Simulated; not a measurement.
# NBiCa3, PBE with spin-orbit coupling: a self-consistent calculation at fixed positions

Program: an electronic-structure code (development build), plane waves with its own PAW datasets. The cell is strained, with displaced atoms. It was generated, and needn't be a real material.

## Input

Lengths are in Å, energies in eV and positions fractional. Keys for the starting density, mixing and convergence are left out.

```yaml
crystal:
  lattice:
    - [4.856132, 0.071104, 0.110025]
    - [0.071104, 4.910331, -0.053307]
    - [0.110025, -0.053307, 5.076756]
  atoms:
    - { symbol: "N", position: [0.544133, 0.528054, 0.473002] }
    - { symbol: Bi, position: [0.946843, 0.991265, 0.040565] }
    - { symbol: Ca, position: [0.051372, 0.515155, 0.500376] }
    - { symbol: Ca, position: [0.425605, 0.01826, 0.490768] }
    - { symbol: Ca, position: [0.501308, 0.494326, 0.964103] }
kpoints:
  mp_grid: { grid: [4, 4, 4], shift: [0.5, 0.0, 0.5] }
magnetization:
  noncollinear: true
  spin_orbit: true
scf:
  occupations: { method: fermi_dirac }
hamiltonian:
  pseudopotentials: { kind: paw_fr }
  xc: pbe
basis:
  ecutwfc: 420
```

## Result

- Free energy: -18277.0507 eV per cell, -3655.4101 eV per atom (its zero depends on the PAW datasets)
- Energy extrapolated to zero smearing: -18277.0500 eV per cell
- Valence electrons: 50
- k-points at the start of the run: 32
- Spin: spinor wavefunctions, with every site's spin moment under 0.01 μB

Electrons near each atom are the smooth valence density's integral over a sphere (radii in Å: N 1.02, Bi 1.40, Ca 1.40). The spheres may overlap, only waves up to 11 Å⁻¹ are summed, and the values aren't ionic charges.

| Atom | Electrons |
|---|---|
| N 1 | 4.68 |
| Bi 2 | 13.01 |
| Ca 3 | 8.56 |
| Ca 4 | 8.52 |
| Ca 5 | 8.48 |

Long-wave Fourier components of the smooth valence density, as its integral over the cell times exp(-iG·r), in electrons:

| h k l | d, Å | Re | Im |
|---|---|---|---|
| 0 0 1 | 5.072 | -1.08 | -2.48 |
| 0 1 0 | 4.908 | -0.58 | 1.04 |
| 1 0 0 | 4.851 | -0.67 | -0.73 |
| 1 0 1 | 3.587 | 6.73 | 4.19 |
| 0 1 -1 | 3.567 | 6.65 | 3.20 |
| 1 1 0 | 3.503 | 6.85 | 2.30 |
| 0 1 1 | 3.488 | 6.98 | -3.75 |
| 1 0 -1 | 3.430 | 4.91 | 9.20 |
| 1 -1 0 | 3.400 | 7.57 | -0.18 |
| 1 1 1 | 2.905 | 19.5 | 3.30 |
| 1 -1 1 | 2.887 | 19.1 | 2.95 |
| 1 1 -1 | 2.860 | 18.6 | 4.76 |
| 1 -1 -1 | 2.765 | 17.7 | 4.55 |
| 0 0 2 | 2.536 | 22.3 | 0.48 |

This state isn't known to be the ground state.
